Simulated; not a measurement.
# Yb2B6V2, PBE: a self-consistent calculation at fixed positions

Program: an electronic-structure code (development build), plane waves with its own PAW datasets. The cell is disordered. It was generated, and needn't be a real material.

## Input

Lengths are in Å, energies in eV and positions fractional. Keys for the starting density, mixing and convergence are left out.

```yaml
crystal:
  lattice:
    - [4.822453, -0.399356, 0.819031]
    - [0.4524, 4.128801, -0.724696]
    - [-0.439293, -0.143863, 5.238068]
  atoms:
    - { symbol: Yb, position: [0.683791, 0.700697, 0.452918] }
    - { symbol: Yb, position: [0.040976, 0.511345, 0.815321] }
    - { symbol: B, position: [0.56831, 0.927347, 0.929418] }
    - { symbol: B, position: [0.271806, 0.146853, 0.449354] }
    - { symbol: V, position: [0.96903, 0.058405, 0.181258] }
    - { symbol: V, position: [0.546284, 0.2903, 0.738993] }
    - { symbol: B, position: [0.27968, 0.360339, 0.131978] }
    - { symbol: B, position: [0.2516, 0.940021, 0.697137] }
    - { symbol: B, position: [0.485115, 0.64526, 0.08073] }
    - { symbol: B, position: [0.879973, 0.007734, 0.793922] }
kpoints:
  mp_grid: { grid: [4, 5, 4], shift: [0.5, 0.5, 0.5] }
magnetization:
  spin_polarized: false
scf:
  occupations: { method: fermi_dirac }
  lower_state_search: "off"
hamiltonian:
  pseudopotentials: { kind: paw }
  xc: pbe
basis:
  ecutwfc: 420
```

## Result

- Free energy: -34343.0464 eV per cell, -3434.3046 eV per atom (its zero depends on the PAW datasets)
- Energy extrapolated to zero smearing: -34342.9196 eV per cell
- Valence electrons: 92
- k-points at the start of the run: 40
- Spin: not polarised

Electrons near each atom are the smooth valence density's integral over a sphere (radii in Å: Yb 1.40, B 1.15, V 1.40). The spheres may overlap, only waves up to 11 Å⁻¹ are summed, and the values aren't ionic charges.

| Atom | Electrons |
|---|---|
| Yb 1 | 22.67 |
| Yb 2 | 22.91 |
| B 3 | 3.38 |
| B 4 | 3.03 |
| V 5 | 12.65 |
| V 6 | 13.34 |
| B 7 | 3.13 |
| B 8 | 3.22 |
| B 9 | 3.43 |
| B 10 | 3.53 |

Long-wave Fourier components of the smooth valence density, as its integral over the cell times exp(-iG·r), in electrons:

| h k l | d, Å | Re | Im |
|---|---|---|---|
| 0 0 1 | 5.125 | -4.32 | 15.9 |
| 1 0 0 | 4.889 | 8.30 | 14.2 |
| 0 1 0 | 4.125 | -13.8 | 6.14 |
| 1 0 1 | 3.703 | 22.4 | -12.7 |
| 0 1 -1 | 3.598 | -7.78 | 5.55 |
| 1 0 -1 | 3.392 | 9.47 | -17.4 |
| 1 1 0 | 3.177 | -16.8 | -0.95 |
| 1 -1 0 | 3.129 | 9.92 | 2.90 |
| 1 -1 1 | 2.967 | -8.07 | -21.5 |
| 0 1 1 | 2.930 | 8.04 | -31.8 |
| 1 1 -1 | 2.834 | 24.3 | 24.0 |
| 1 1 1 | 2.584 | -6.69 | -0.17 |
| 0 0 2 | 2.562 | -9.68 | 11.8 |
| 1 -1 -1 | 2.448 | -25.3 | 28.3 |

This state isn't known to be the ground state.
